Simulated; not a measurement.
# CeAu2B2, PBE: a self-consistent calculation at fixed positions

Program: an electronic-structure code (development build), plane waves with its own PAW datasets. The cell is a known structure type with other elements put in, then strained and with its atoms displaced. It was generated, and needn't be a real material.

## Input

Lengths are in Å, energies in eV and positions fractional. Keys for the starting density, mixing and convergence are left out.

```yaml
crystal:
  lattice:
    - [-0.015518, 4.126525, 0.013149]
    - [4.128279, -0.015518, -0.003673]
    - [2.06064, 2.040255, -4.754063]
  atoms:
    - { symbol: Ce, position: [0.994745, 0.038305, 0.981055] }
    - { symbol: Au, position: [0.788265, 0.224008, 0.465623] }
    - { symbol: Au, position: [0.288179, 0.808585, 0.442481] }
    - { symbol: B, position: [0.354812, 0.373813, 0.262003] }
    - { symbol: B, position: [0.633001, 0.675214, 0.763048] }
kpoints:
  mp_grid: { grid: [5, 5, 4], shift: [0.0, 0.5, 0.0] }
magnetization:
  spin_polarized: false
scf:
  occupations: { method: fermi_dirac }
  lower_state_search: "off"
hamiltonian:
  pseudopotentials: { kind: paw }
  xc: pbe
basis:
  ecutwfc: 420
```

## Result

- Free energy: -33184.9163 eV per cell, -6636.9833 eV per atom (its zero depends on the PAW datasets)
- Energy extrapolated to zero smearing: -33184.8202 eV per cell
- Valence electrons: 56
- k-points at the start of the run: 51
- Spin: not polarised

Electrons near each atom are the smooth valence density's integral over a sphere (radii in Å: Ce 1.40, Au 1.40, B 1.15). The spheres may overlap, only waves up to 11 Å⁻¹ are summed, and the values aren't ionic charges.

| Atom | Electrons |
|---|---|
| Ce 1 | 9.32 |
| Au 2 | 18.19 |
| Au 3 | 18.14 |
| B 4 | 2.74 |
| B 5 | 2.46 |

Long-wave Fourier components of the smooth valence density, as its integral over the cell times exp(-iG·r), in electrons:

| h k l | d, Å | Re | Im |
|---|---|---|---|
| 0 0 1 | 4.759 | -21.6 | -7.85 |
| 1 0 0 | 3.795 | 3.99 | 0.14 |
| 0 1 1 | 3.790 | -1.80 | -1.10 |
| 0 1 0 | 3.785 | 11.3 | -1.91 |
| 1 0 1 | 3.777 | 1.41 | 0.99 |
| 1 -1 0 | 2.929 | -15.2 | 4.71 |
| 1 1 1 | 2.908 | -15.7 | 0.36 |
| 1 0 -1 | 2.523 | 5.78 | -0.83 |
| 0 1 2 | 2.518 | 6.17 | 0.75 |
| 0 1 -1 | 2.513 | -1.56 | 1.27 |
| 1 0 2 | 2.507 | 6.80 | 1.65 |
| 1 -1 -1 | 2.501 | 20.4 | -7.35 |
| 1 -1 1 | 2.488 | 20.7 | 3.85 |
| 1 1 0 | 2.485 | 20.0 | -6.80 |

This state isn't known to be the ground state.
